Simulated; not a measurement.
# Lu2Sn2Au2, r2SCAN: a self-consistent calculation at fixed positions

Program: an electronic-structure code (development build), plane waves with its own PAW datasets. The cell is a known structure type with other elements put in, then strained and with its atoms displaced. It was generated, and needn't be a real material.

## Input

Lengths are in Å, energies in eV and positions fractional. Keys for the starting density, mixing and convergence are left out.

```yaml
crystal:
  lattice:
    - [2.332807, 3.957179, 0.046444]
    - [-2.201955, 3.881631, 0.01095]
    - [0.059483, 0.055532, 7.490615]
  atoms:
    - { symbol: Lu, position: [0.982709, 0.022736, 0.997337] }
    - { symbol: Lu, position: [0.006951, 0.984881, 0.460821] }
    - { symbol: Sn, position: [0.345342, 0.35011, 0.305916] }
    - { symbol: Sn, position: [0.305861, 0.339113, 0.701736] }
    - { symbol: Au, position: [0.646302, 0.673142, 0.205969] }
    - { symbol: Au, position: [0.677039, 0.644303, 0.751889] }
kpoints:
  mp_grid: { grid: [5, 5, 3], shift: [0.5, 0.0, 0.5] }
magnetization:
  spin_polarized: false
scf:
  occupations: { method: fermi_dirac }
  lower_state_search: "off"
hamiltonian:
  pseudopotentials: { kind: paw }
  xc: r2scan
basis:
  ecutwfc: 500
```

## Result

- Free energy: -67895.0595 eV per cell, -11315.8433 eV per atom (its zero depends on the PAW datasets)
- Energy extrapolated to zero smearing: -67895.0350 eV per cell
- Valence electrons: 116
- k-points at the start of the run: 38
- Spin: not polarised

Electrons near each atom are the smooth valence density's integral over a sphere (radii in Å: Lu 1.40, Sn 1.40, Au 1.40). The spheres may overlap, only waves up to 11 Å⁻¹ are summed, and the values aren't ionic charges.

| Atom | Electrons |
|---|---|
| Lu 1 | 22.72 |
| Lu 2 | 22.95 |
| Sn 3 | 12.63 |
| Sn 4 | 12.52 |
| Au 5 | 18.06 |
| Au 6 | 18.04 |

Long-wave Fourier components of the smooth valence density, as the integral over the cell of the density times exp(-iG·r), in electrons:

| h k l | d, Å | Re | Im |
|---|---|---|---|
| 0 0 1 | 7.489 | -2.46 | -4.39 |
| 1 0 0 | 3.981 | 15.1 | 7.86 |
| 1 1 0 | 3.917 | 17.4 | -8.19 |
| 0 1 0 | 3.868 | 12.3 | 6.42 |
| 0 0 2 | 3.745 | -4.79 | 3.55 |
| 1 0 1 | 3.546 | -0.01 | 10.7 |
| 1 1 1 | 3.492 | 3.54 | -17.3 |
| 1 0 -1 | 3.485 | 1.78 | 11.6 |
| 1 1 -1 | 3.451 | -0.17 | -3.09 |
| 0 1 -1 | 3.445 | 0.18 | 9.83 |
| 0 1 1 | 3.428 | 3.72 | -2.17 |
| 1 0 2 | 2.756 | 50.7 | 5.06 |
| 1 1 2 | 2.727 | 38.0 | 19.2 |
| 1 0 -2 | 2.700 | 40.9 | -15.2 |

This state isn't known to be the ground state.
